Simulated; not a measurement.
# Au2Yb2Sb2, PBEsol: a self-consistent calculation at fixed positions

Program: an electronic-structure code (development build), plane waves with its own PAW datasets. The cell is strained, with displaced atoms. It was generated, and needn't be a real material.

## Input

Lengths are in Å, energies in eV and positions fractional. Keys for the starting density, mixing and convergence are left out.

```yaml
crystal:
  lattice:
    - [4.523535, 0.007386, -0.028709]
    - [-2.255372, 4.124607, -0.06331]
    - [-0.047847, -0.149462, 7.826593]
  atoms:
    - { symbol: Au, position: [0.354719, 0.680931, 0.036976] }
    - { symbol: Au, position: [0.669119, 0.323731, 0.535889] }
    - { symbol: Yb, position: [0.992067, 0.002729, 0.255231] }
    - { symbol: Yb, position: [0.041931, 0.015355, 0.745075] }
    - { symbol: Sb, position: [0.335257, 0.64314, 0.45622] }
    - { symbol: Sb, position: [0.671678, 0.328072, 0.96903] }
kpoints:
  mp_grid: { grid: [5, 4, 3], shift: [0.0, 0.0, 0.5] }
magnetization:
  spin_polarized: false
scf:
  occupations: { method: fermi_dirac }
  lower_state_search: "off"
hamiltonian:
  pseudopotentials: { kind: paw }
  xc: pbesol
basis:
  ecutwfc: 420
```

## Result

- Free energy: -66187.9662 eV per cell, -11031.3277 eV per atom (its zero depends on the PAW datasets)
- Energy extrapolated to zero smearing: -66187.8976 eV per cell
- Valence electrons: 116
- k-points at the start of the run: 31
- Spin: not polarised

Electrons near each atom are the smooth valence density's integral over a sphere (radii in Å: Au 1.40, Yb 1.40, Sb 1.40). The spheres may overlap, only waves up to 11 Å⁻¹ are summed, and the values aren't ionic charges.

| Atom | Electrons |
|---|---|
| Au 1 | 17.93 |
| Au 2 | 17.93 |
| Yb 3 | 22.05 |
| Yb 4 | 22.02 |
| Sb 5 | 13.25 |
| Sb 6 | 13.23 |

Long-wave Fourier components of the smooth valence density, as the integral over the cell of the density times exp(-iG·r), in electrons:

| h k l | d, Å | Re | Im |
|---|---|---|---|
| 0 0 1 | 7.822 | -1.20 | -1.19 |
| 0 1 0 | 4.126 | 13.5 | -3.11 |
| 1 0 0 | 3.971 | 10.7 | -2.57 |
| 1 -1 0 | 3.962 | 12.9 | 0.13 |
| 0 0 2 | 3.911 | 6.94 | -2.75 |
| 0 1 -1 | 3.708 | -10.5 | 6.65 |
| 0 1 1 | 3.594 | 11.5 | 7.89 |
| 1 0 -1 | 3.583 | 1.09 | -4.75 |
| 1 -1 1 | 3.545 | 11.8 | 4.40 |
| 1 -1 -1 | 3.524 | -15.4 | 5.57 |
| 1 0 1 | 3.500 | -5.94 | -4.11 |
| 0 1 -2 | 2.894 | -48.6 | 0.59 |
| 1 0 -2 | 2.828 | -50.3 | 3.23 |
| 1 -1 2 | 2.793 | -49.3 | 4.02 |

This state isn't known to be the ground state.
